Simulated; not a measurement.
# Au3Gd3In3, r2SCAN: a self-consistent calculation at fixed positions

Program: an electronic-structure code (development build), plane waves with its own PAW datasets. The cell matches entry 1510158 of the Crystallography Open Database, at 1.025 times its volume per atom.

## Input

Lengths are in Å, energies in eV and positions fractional. Keys for the starting density, mixing and convergence are left out.

```yaml
crystal:
  lattice:
    - [7.76412593, 0.0, 0.0]
    - [-3.88206296, 6.72393472, 0.0]
    - [0.0, 0.0, 4.01314561]
  atoms:
    - { symbol: Au, position: [0.0, 0.0, 0.5] }
    - { symbol: Au, position: [0.3333, 0.6667, 0.0] }
    - { symbol: Au, position: [0.6667, 0.3333, 0.0] }
    - { symbol: Gd, position: [0.595, 0.0, 0.5] }
    - { symbol: Gd, position: [0.405, 0.405, 0.5] }
    - { symbol: Gd, position: [0.0, 0.595, 0.5] }
    - { symbol: In, position: [0.255, 0.0, 0.0] }
    - { symbol: In, position: [0.745, 0.745, 0.0] }
    - { symbol: In, position: [0.0, 0.255, 0.0] }
kpoints:
  mp_grid: { grid: [3, 3, 5], shift: [0.0, 0.0, 0.0] }
magnetization:
  spin_polarized: false
scf:
  occupations: { method: fermi_dirac }
  lower_state_search: standard
hamiltonian:
  pseudopotentials: { kind: paw }
  xc: r2scan
basis:
  ecutwfc: 500
```

## Result

- Free energy: -84348.4236 eV per cell, -9372.0471 eV per atom (its zero depends on the PAW datasets)
- Energy extrapolated to zero smearing: -84348.1837 eV per cell
- Valence electrons: 150
- k-points at the start of the run: 23 (the crystal's symmetry wasn't imposed)
- Spin: not polarised

Electrons near each atom are the smooth valence density's integral over a sphere (radii in Å: Au 1.40, Gd 1.40, In 1.40). The spheres may overlap, only waves up to 11 Å⁻¹ are summed, and the values aren't ionic charges.

| Atom | Electrons |
|---|---|
| Au 1 | 18.03 |
| Au 2 | 17.97 |
| Au 3 | 17.97 |
| Gd 4 | 15.83 |
| Gd 5 | 15.83 |
| Gd 6 | 15.83 |
| In 7 | 11.55 |
| In 8 | 11.56 |
| In 9 | 11.55 |

Long-wave Fourier components of the smooth valence density, as its integral over the cell times exp(-iG·r), in electrons:

| h k l | d, Å | Re | Im |
|---|---|---|---|
| 0 1 0 | 6.724 | 0.42 | 0.00 |
| 1 0 0 | 6.724 | 0.42 | 0.00 |
| 1 -1 0 | 6.724 | 0.40 | 0.00 |
| 0 0 1 | 4.013 | 3.87 | 0.00 |
| 1 1 0 | 3.882 | 16.4 | 7.07 |
| 1 -2 0 | 3.882 | 16.4 | 7.07 |
| 2 -1 0 | 3.882 | 16.4 | -7.07 |
| 0 1 1 | 3.446 | -10.7 | 0.00 |
| 0 1 -1 | 3.446 | -10.7 | 0.00 |
| 1 0 1 | 3.446 | -10.7 | 0.00 |
| 1 0 -1 | 3.446 | -10.7 | 0.00 |
| 1 -1 1 | 3.446 | -10.7 | 0.00 |
| 1 -1 -1 | 3.446 | -10.7 | 0.00 |
| 0 2 0 | 3.362 | 11.6 | 0.00 |

This state isn't known to be the ground state.
